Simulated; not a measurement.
# FeAlF5, PBE +U: a self-consistent calculation at fixed positions

Program: an electronic-structure code (development build), plane waves with its own PAW datasets. The cell is strained, with displaced atoms. It was generated, and needn't be a real material.

## Input

Lengths are in Å, energies in eV and positions fractional. Keys for the starting density, mixing and convergence are left out.

```yaml
crystal:
  lattice:
    - [-0.037411, -0.020593, 3.656028]
    - [3.766551, -3.282321, 1.806905]
    - [3.754331, 3.222881, -1.885031]
  atoms:
    - { symbol: Fe, position: [0.993658, 0.020994, 0.023858] }
    - { symbol: Al, position: [0.010621, 0.508, 0.490169] }
    - { symbol: F, position: [0.005713, 0.742184, 0.724606] }
    - { symbol: F, position: [0.020629, 0.25859, 0.260429] }
    - { symbol: F, position: [0.460945, 0.517073, 0.47228] }
    - { symbol: F, position: [0.726884, 0.784869, 0.201679] }
    - { symbol: F, position: [0.331427, 0.21647, 0.774674] }
kpoints:
  mp_grid: { grid: [6, 4, 4], shift: [0.5, 0.0, 0.5] }
magnetization:
  spin_polarized: true
scf:
  occupations: { method: fermi_dirac }
hamiltonian:
  pseudopotentials: { kind: paw }
  xc: pbe
  hubbard:
    projectors: all-electron-ortho-atomic
    sites: [{ species: Fe, l: d, u: 3.02, j: 0.84 }]
basis:
  ecutwfc: 420
```

## Result

- Free energy: -9064.7685 eV per cell, -1294.9669 eV per atom (its zero depends on the PAW datasets)
- Energy extrapolated to zero smearing: -9064.7685 eV per cell
- Valence electrons: 54
- k-points at the start of the run: 48
- Spin: collinear
- Total spin moment of the cell: about 4.0 μB

Electrons near each atom are the smooth valence density's integral over a sphere (radii in Å: Fe 1.40, Al 1.40, F 0.96). The spheres may overlap, only waves up to 11 Å⁻¹ are summed, and the values aren't ionic charges. The spin moments are the program's own, from other spheres that don't overlap.

| Atom | Electrons | Spin moment, μB |
|---|---|---|
| Fe 1 | 15.30 | 3.18 |
| Al 2 | 4.61 | 0.00 |
| F 3 | 6.77 | 0.02 |
| F 4 | 6.83 | 0.08 |
| F 5 | 6.83 | 0.00 |
| F 6 | 6.75 | 0.04 |
| F 7 | 6.74 | 0.04 |

Eigenvalues of the Hubbard occupation matrices (spin up; spin down):

- Fe 1 3d: 0.98 1.00 1.00 1.00 1.00; 0.04 0.04 0.05 0.11 0.99

Long-wave Fourier components of the smooth valence density, as its integral over the cell times exp(-iG·r), in electrons:

| h k l | d, Å | Re | Im |
|---|---|---|---|
| 0 1 0 | 4.949 | 7.77 | -0.97 |
| 0 0 1 | 4.872 | 7.16 | -3.00 |
| 0 1 1 | 3.760 | 18.9 | -2.78 |
| 1 0 -1 | 3.314 | 4.94 | 5.77 |
| 1 1 0 | 3.261 | 4.52 | 2.07 |
| 0 1 -1 | 3.242 | 18.7 | -1.20 |
| 1 1 -1 | 3.200 | 16.4 | -0.41 |
| 1 0 0 | 3.169 | 14.1 | -1.26 |
| 0 2 0 | 2.474 | -3.97 | -3.59 |
| 1 -1 -1 | 2.454 | -7.59 | 4.28 |
| 1 0 -2 | 2.449 | -5.82 | 5.90 |
| 0 0 2 | 2.436 | -3.74 | -3.48 |
| 1 2 0 | 2.424 | -5.39 | -1.46 |
| 1 1 1 | 2.393 | -7.29 | -3.20 |

This state isn't known to be the ground state.
